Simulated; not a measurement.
# Ce4O4Cd2Se4, PBE: a self-consistent calculation at fixed positions

Program: an electronic-structure code (development build), plane waves with its own PAW datasets. The cell is disordered. It was generated, and needn't be a real material.

## Input

Lengths are in Å, energies in eV and positions fractional. Keys for the starting density, mixing and convergence are left out.

```yaml
crystal:
  lattice:
    - [8.17511, 0.245832, 0.206854]
    - [0.396677, 6.332644, -0.572597]
    - [0.966974, 0.098976, 6.458706]
  atoms:
    - { symbol: Ce, position: [0.903141, 0.583161, 0.761047] }
    - { symbol: Ce, position: [0.272099, 0.876058, 0.655653] }
    - { symbol: Ce, position: [0.084661, 0.668398, 0.224925] }
    - { symbol: Ce, position: [0.620508, 0.484994, 0.396312] }
    - { symbol: O, position: [0.171237, 0.317268, 0.846317] }
    - { symbol: O, position: [0.494182, 0.107868, 0.827627] }
    - { symbol: O, position: [0.650638, 0.758034, 0.079416] }
    - { symbol: O, position: [0.626939, 0.851751, 0.705195] }
    - { symbol: Cd, position: [0.976313, 0.14149, 0.462336] }
    - { symbol: Cd, position: [0.481621, 0.541784, 0.904136] }
    - { symbol: Se, position: [0.307757, 0.240551, 0.110363] }
    - { symbol: Se, position: [0.521956, 0.033557, 0.291901] }
    - { symbol: Se, position: [0.013093, 0.100245, 0.034949] }
    - { symbol: Se, position: [0.764345, 0.129937, 0.837374] }
kpoints:
  mp_grid: { grid: [3, 3, 3], shift: [0.5, 0.0, 0.5] }
magnetization:
  spin_polarized: false
scf:
  occupations: { method: fermi_dirac }
  lower_state_search: "off"
hamiltonian:
  pseudopotentials: { kind: paw }
  xc: pbe
basis:
  ecutwfc: 420
```

## Result

- Free energy: -66951.4432 eV per cell, -4782.2459 eV per atom (its zero depends on the PAW datasets)
- Energy extrapolated to zero smearing: -66950.8194 eV per cell
- Valence electrons: 176
- k-points at the start of the run: 14
- Spin: not polarised

Electrons near each atom are the smooth valence density's integral over a sphere (radii in Å: Ce 1.40, O 0.95, Cd 1.40, Se 1.40). The spheres may overlap, only waves up to 11 Å⁻¹ are summed, and the values aren't ionic charges.

| Atom | Electrons |
|---|---|
| Ce 1 | 9.24 |
| Ce 2 | 9.24 |
| Ce 3 | 9.30 |
| Ce 4 | 9.21 |
| O 5 | 5.44 |
| O 6 | 5.40 |
| O 7 | 5.43 |
| O 8 | 5.38 |
| Cd 9 | 18.77 |
| Cd 10 | 18.68 |
| Se 11 | 14.89 |
| Se 12 | 14.86 |
| Se 13 | 14.98 |
| Se 14 | 14.84 |

Long-wave Fourier components of the smooth valence density, as its integral over the cell times exp(-iG·r), in electrons:

| h k l | d, Å | Re | Im |
|---|---|---|---|
| 1 0 0 | 8.015 | -6.06 | 3.47 |
| 0 0 1 | 6.411 | 25.0 | 6.58 |
| 0 1 0 | 6.324 | 21.1 | -25.9 |
| 1 0 1 | 5.515 | -25.6 | -10.5 |
| 1 1 0 | 5.233 | 8.34 | -10.8 |
| 1 -1 0 | 4.734 | 18.7 | 19.2 |
| 0 1 -1 | 4.698 | -2.10 | 0.35 |
| 1 0 -1 | 4.617 | -0.20 | -6.53 |
| 0 1 1 | 4.329 | -15.4 | -16.1 |
| 1 1 1 | 4.157 | -0.90 | 27.3 |
| 1 -1 1 | 4.155 | 12.8 | 2.49 |
| 2 0 0 | 4.007 | 33.2 | -4.98 |
| 1 1 -1 | 3.958 | -6.92 | -2.02 |
| 2 0 1 | 3.712 | -15.5 | -13.3 |

This state isn't known to be the ground state.
